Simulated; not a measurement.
# V2Mg2O6, a composed functional: a self-consistent calculation at fixed positions

Program: an electronic-structure code (development build), plane waves with its own PAW datasets. The cell is a slab in vacuum. It was generated, and needn't be a real material.

## Input

Lengths are in Å, energies in eV and positions fractional. Keys for the starting density, mixing and convergence are left out.

```yaml
crystal:
  lattice:
    - [5.240999, 0.0, 0.0]
    - [0.022159, 5.28886, 0.0]
    - [0.0, 0.0, 20.20418605]
  atoms:
    - { symbol: V, position: [0.002605, 0.584627, 0.50536516] }
    - { symbol: V, position: [0.007514, 0.098017, 0.5792951] }
    - { symbol: Mg, position: [0.510873, 0.589656, 0.57134836] }
    - { symbol: Mg, position: [0.507886, 0.090993, 0.50930773] }
    - { symbol: O, position: [0.753459, 0.835863, 0.54240492] }
    - { symbol: O, position: [0.244705, 0.343851, 0.5419106] }
    - { symbol: O, position: [0.23971, 0.846822, 0.54143067] }
    - { symbol: O, position: [0.759549, 0.347497, 0.54278006] }
    - { symbol: O, position: [0.502533, 0.084695, 0.42092326] }
    - { symbol: O, position: [0.002897, 0.586016, 0.4207049] }
kpoints:
  mp_grid: { grid: [4, 4, 1], shift: [0.0, 0.5, 0.0] }
magnetization:
  spin_polarized: false
scf:
  occupations: { method: fermi_dirac, width: 0.0233 }
  lower_state_search: "off"
hamiltonian:
  pseudopotentials: { kind: paw }
  xc: { exchange: r2scan, correlation: pbe }
efield:
  axis: 3
  dipole_correction: true
  amplitude: -0.272
basis:
  ecutwfc: 500
```

## Result

- Free energy: -13098.1242 eV per cell, -1309.8124 eV per atom (its zero depends on the PAW datasets)
- Energy extrapolated to zero smearing: -13098.0957 eV per cell
- Valence electrons: 82
- k-points at the start of the run: 8
- Spin: not polarised

Electrons near each atom are the smooth valence density's integral over a sphere (radii in Å: V 1.40, Mg 1.40, O 0.95). The spheres may overlap, only waves up to 11 Å⁻¹ are summed, and the values aren't ionic charges.

| Atom | Electrons |
|---|---|
| V 1 | 13.28 |
| V 2 | 12.43 |
| Mg 3 | 9.80 |
| Mg 4 | 10.32 |
| O 5 | 5.81 |
| O 6 | 5.82 |
| O 7 | 5.79 |
| O 8 | 5.84 |
| O 9 | 5.41 |
| O 10 | 5.49 |

Long-wave Fourier components of the smooth valence density, as the integral over the cell of the density times exp(-iG·r), in electrons:

| h k l | d, Å | Re | Im |
|---|---|---|---|
| 0 0 1 | 20.204 | -76.3 | 11.8 |
| 0 0 2 | 10.102 | 60.9 | -21.5 |
| 0 0 3 | 6.735 | -40.1 | 27.8 |
| 0 1 0 | 5.289 | -0.36 | -0.83 |
| 1 0 0 | 5.241 | 5.47 | 0.30 |
| 0 1 1 | 5.117 | 1.92 | 1.59 |
| 0 1 -1 | 5.117 | -0.32 | -0.68 |
| 1 0 1 | 5.073 | -4.89 | 1.50 |
| 1 0 -1 | 5.073 | -4.73 | -2.11 |
| 0 0 4 | 5.051 | 18.9 | -30.7 |
| 0 1 2 | 4.686 | -3.59 | -1.23 |
| 0 1 -2 | 4.686 | -0.11 | 2.15 |
| 1 0 2 | 4.652 | 3.35 | -2.44 |
| 1 0 -2 | 4.652 | 2.99 | 3.04 |

This state isn't known to be the ground state.
